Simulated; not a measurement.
# Gd2CuO4, PBE: a self-consistent calculation at fixed positions

Program: an electronic-structure code (development build), plane waves with its own PAW datasets. The cell is strained, with displaced atoms. It was generated, and needn't be a real material.

## Input

Lengths are in Å, energies in eV and positions fractional. Keys for the starting density, mixing and convergence are left out.

```yaml
crystal:
  lattice:
    - [0.048182, 3.656784, 0.018226]
    - [4.074183, 0.048182, 0.032574]
    - [2.011778, 1.82484, -6.231183]
  atoms:
    - { symbol: Gd, position: [0.344269, 0.381523, 0.310073] }
    - { symbol: Gd, position: [0.63588, 0.639527, 0.70471] }
    - { symbol: Cu, position: [0.023897, 0.992192, 0.986031] }
    - { symbol: O, position: [0.793517, 0.257403, 0.495654] }
    - { symbol: O, position: [0.193803, 0.75575, 0.494058] }
    - { symbol: O, position: [0.451933, 0.934915, 0.044234] }
    - { symbol: O, position: [0.022365, 0.514973, 0.010795] }
kpoints:
  mp_grid: { grid: [5, 5, 3], shift: [0.0, 0.0, 0.0] }
magnetization:
  spin_polarized: false
scf:
  occupations: { method: fermi_dirac }
  lower_state_search: "off"
hamiltonian:
  pseudopotentials: { kind: paw }
  xc: pbe
basis:
  ecutwfc: 420
```

## Result

- Free energy: -27551.2134 eV per cell, -3935.8876 eV per atom (its zero depends on the PAW datasets)
- Energy extrapolated to zero smearing: -27550.4937 eV per cell
- Valence electrons: 79
- k-points at the start of the run: 38
- Spin: not polarised

Electrons near each atom are the smooth valence density's integral over a sphere (radii in Å: Gd 1.40, Cu 1.40, O 0.95). The spheres may overlap, only waves up to 11 Å⁻¹ are summed, and the values aren't ionic charges.

| Atom | Electrons |
|---|---|
| Gd 1 | 16.03 |
| Gd 2 | 15.91 |
| Cu 3 | 19.43 |
| O 4 | 5.71 |
| O 5 | 5.70 |
| O 6 | 5.72 |
| O 7 | 5.61 |

Long-wave Fourier components of the smooth valence density, as its integral over the cell times exp(-iG·r), in electrons:

| h k l | d, Å | Re | Im |
|---|---|---|---|
| 0 0 1 | 6.256 | 7.25 | -0.32 |
| 0 1 0 | 3.891 | -1.99 | 4.45 |
| 0 1 1 | 3.855 | 4.29 | 4.95 |
| 1 0 0 | 3.518 | 4.00 | -5.27 |
| 1 0 1 | 3.501 | -0.92 | -2.50 |
| 0 0 2 | 3.128 | 15.2 | 1.71 |
| 0 1 -1 | 2.937 | 32.2 | 1.99 |
| 0 1 2 | 2.891 | 33.7 | 0.33 |
| 1 0 -1 | 2.762 | 30.0 | -3.96 |
| 1 1 1 | 2.755 | 17.1 | -1.94 |
| 1 0 2 | 2.737 | 35.2 | 0.01 |
| 1 -1 0 | 2.688 | 16.0 | -0.29 |
| 1 1 0 | 2.538 | 11.3 | -3.05 |
| 1 1 2 | 2.505 | 4.59 | 3.11 |

This state isn't known to be the ground state.
